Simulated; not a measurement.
# Hg8I4O4, a composed functional: a self-consistent calculation at fixed positions

Program: an electronic-structure code (development build), plane waves with its own PAW datasets. The cell is a slab in vacuum. It was generated, and needn't be a real material.

## Input

Lengths are in Å, energies in eV and positions fractional. Keys for the starting density, mixing and convergence are left out.

```yaml
crystal:
  lattice:
    - [9.334418, 0.0, 0.0]
    - [-2.468514, -6.284284, 0.0]
    - [0.0, 0.0, 21.40427591]
  atoms:
    - { symbol: Hg, position: [0.911108, 0.790634, 0.4389172] }
    - { symbol: Hg, position: [0.195128, 0.926129, 0.41338316] }
    - { symbol: Hg, position: [0.2698, 0.301297, 0.56791063] }
    - { symbol: Hg, position: [0.006696, 0.174562, 0.58976274] }
    - { symbol: Hg, position: [0.542857, 0.361929, 0.43669764] }
    - { symbol: Hg, position: [0.55421, 0.86469, 0.41653638] }
    - { symbol: Hg, position: [0.654692, 0.725263, 0.56128199] }
    - { symbol: Hg, position: [0.624765, 0.199765, 0.59077549] }
    - { symbol: I, position: [0.269114, 0.469686, 0.39870231] }
    - { symbol: I, position: [0.836149, 0.253279, 0.44361041] }
    - { symbol: I, position: [0.918115, 0.63853, 0.60037794] }
    - { symbol: I, position: [0.365539, 0.851381, 0.55499752] }
    - { symbol: O, position: [0.679262, 0.693836, 0.45719063] }
    - { symbol: O, position: [0.440902, 0.067158, 0.39711691] }
    - { symbol: O, position: [0.509534, 0.395604, 0.54898693] }
    - { symbol: O, position: [0.766888, 0.024681, 0.60288309] }
kpoints:
  mp_grid: { grid: [2, 3, 1], shift: [0.5, 0.0, 0.0] }
magnetization:
  spin_polarized: false
scf:
  occupations: { method: gaussian, width: 0.0291 }
  lower_state_search: "off"
hamiltonian:
  pseudopotentials: { kind: paw }
  xc: { exchange: r2scan, correlation: pbe }
efield:
  axis: 3
  dipole_correction: true
basis:
  ecutwfc: 500
```

## Result

- Free energy: -142986.5883 eV per cell, -8936.6618 eV per atom (its zero depends on the PAW datasets)
- Energy extrapolated to zero smearing: -142986.5883 eV per cell
- Valence electrons: 252
- k-points at the start of the run: 3
- Spin: not polarised

Electrons near each atom are the smooth valence density's integral over a sphere (radii in Å: Hg 1.40, I 1.40, O 0.95). The spheres may overlap, only waves up to 11 Å⁻¹ are summed, and the values aren't ionic charges.

| Atom | Electrons |
|---|---|
| Hg 1 | 18.66 |
| Hg 2 | 18.58 |
| Hg 3 | 18.74 |
| Hg 4 | 18.74 |
| Hg 5 | 18.61 |
| Hg 6 | 18.64 |
| Hg 7 | 18.65 |
| Hg 8 | 18.58 |
| I 9 | 15.10 |
| I 10 | 15.11 |
| I 11 | 15.11 |
| I 12 | 15.13 |
| O 13 | 5.71 |
| O 14 | 5.68 |
| O 15 | 5.65 |
| O 16 | 5.67 |

Long-wave Fourier components of the smooth valence density, as its integral over the cell times exp(-iG·r), in electrons:

| h k l | d, Å | Re | Im |
|---|---|---|---|
| 0 0 1 | 21.404 | -220 | 1.66 |
| 0 0 2 | 10.702 | 136 | -2.05 |
| 1 0 0 | 8.688 | -24.3 | 15.9 |
| 1 0 1 | 8.050 | 9.26 | -5.50 |
| 1 0 -1 | 8.050 | 37.0 | -25.3 |
| 0 0 3 | 7.135 | -29.4 | 0.62 |
| 1 0 2 | 6.745 | -1.05 | 0.36 |
| 1 0 -2 | 6.745 | -37.8 | 27.4 |
| 1 -1 0 | 6.302 | 17.5 | -4.18 |
| 0 1 0 | 6.284 | 14.4 | -2.73 |
| 1 -1 1 | 6.046 | -22.5 | 7.55 |
| 1 -1 -1 | 6.046 | -12.1 | 1.15 |
| 0 1 1 | 6.030 | 1.54 | -0.39 |
| 0 1 -1 | 6.030 | -25.3 | 3.07 |

This state isn't known to be the ground state.
